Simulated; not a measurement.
# GeLuPd2, a composed functional: a self-consistent calculation at fixed positions

Program: an electronic-structure code (development build), plane waves with its own PAW datasets. The cell is a known structure type with other elements put in, then strained and with its atoms displaced. It was generated, and needn't be a real material.

## Input

Lengths are in Å, energies in eV and positions fractional. Keys for the starting density, mixing and convergence are left out.

```yaml
crystal:
  lattice:
    - [0.000225, 3.207581, 3.206132]
    - [3.196575, 0.008801, 3.197557]
    - [3.184164, 3.186595, 0.021211]
  atoms:
    - { symbol: Ge, position: [0.509226, 0.510185, 0.48428] }
    - { symbol: Lu, position: [0.973831, 0.027259, 0.971368] }
    - { symbol: Pd, position: [0.275202, 0.207753, 0.24312] }
    - { symbol: Pd, position: [0.716967, 0.781701, 0.759581] }
kpoints:
  mp_grid: { grid: [5, 5, 5], shift: [0.0, 0.5, 0.0] }
magnetization:
  spin_polarized: false
scf:
  occupations: { method: fermi_dirac, width: 0.0316 }
  lower_state_search: "off"
hamiltonian:
  pseudopotentials: { kind: paw }
  xc:
    exchange: { pbe: { weight: 1.0, kappa: 0.954, mu: 0.2234 } }
    correlation: { pbe: { weight: 1.0, beta: 0.0641 } }
basis:
  ecutwfc: 420
```

## Result

- Free energy: -33003.3516 eV per cell, -8250.8379 eV per atom (its zero depends on the PAW datasets)
- Energy extrapolated to zero smearing: -33003.3477 eV per cell
- Valence electrons: 75
- k-points at the start of the run: 63
- Spin: not polarised

Electrons near each atom are the smooth valence density's integral over a sphere (radii in Å: Ge 1.40, Lu 1.40, Pd 1.40). The spheres may overlap, only waves up to 11 Å⁻¹ are summed, and the values aren't ionic charges.

| Atom | Electrons |
|---|---|
| Ge 1 | 13.04 |
| Lu 2 | 23.22 |
| Pd 3 | 17.52 |
| Pd 4 | 17.51 |

Long-wave Fourier components of the smooth valence density, as its integral over the cell times exp(-iG·r), in electrons:

| h k l | d, Å | Re | Im |
|---|---|---|---|
| 1 1 1 | 3.697 | 5.40 | 3.42 |
| 1 0 0 | 3.696 | 3.26 | 3.65 |
| 0 1 0 | 3.683 | 14.3 | -2.38 |
| 0 0 1 | 3.664 | 9.50 | 2.36 |
| 1 0 1 | 3.193 | 2.50 | 6.07 |
| 1 1 0 | 3.191 | 3.34 | -2.76 |
| 0 1 1 | 3.190 | 4.34 | -0.08 |
| 2 1 1 | 2.268 | 38.7 | 5.29 |
| 1 -1 0 | 2.261 | 37.3 | 4.52 |
| 1 2 1 | 2.261 | 38.5 | 0.70 |
| 1 1 2 | 2.252 | 38.3 | 6.12 |
| 1 0 -1 | 2.252 | 38.8 | -0.89 |
| 0 1 -1 | 2.247 | 38.1 | -5.37 |
| 2 0 1 | 1.931 | 7.80 | 6.19 |

This state isn't known to be the ground state.
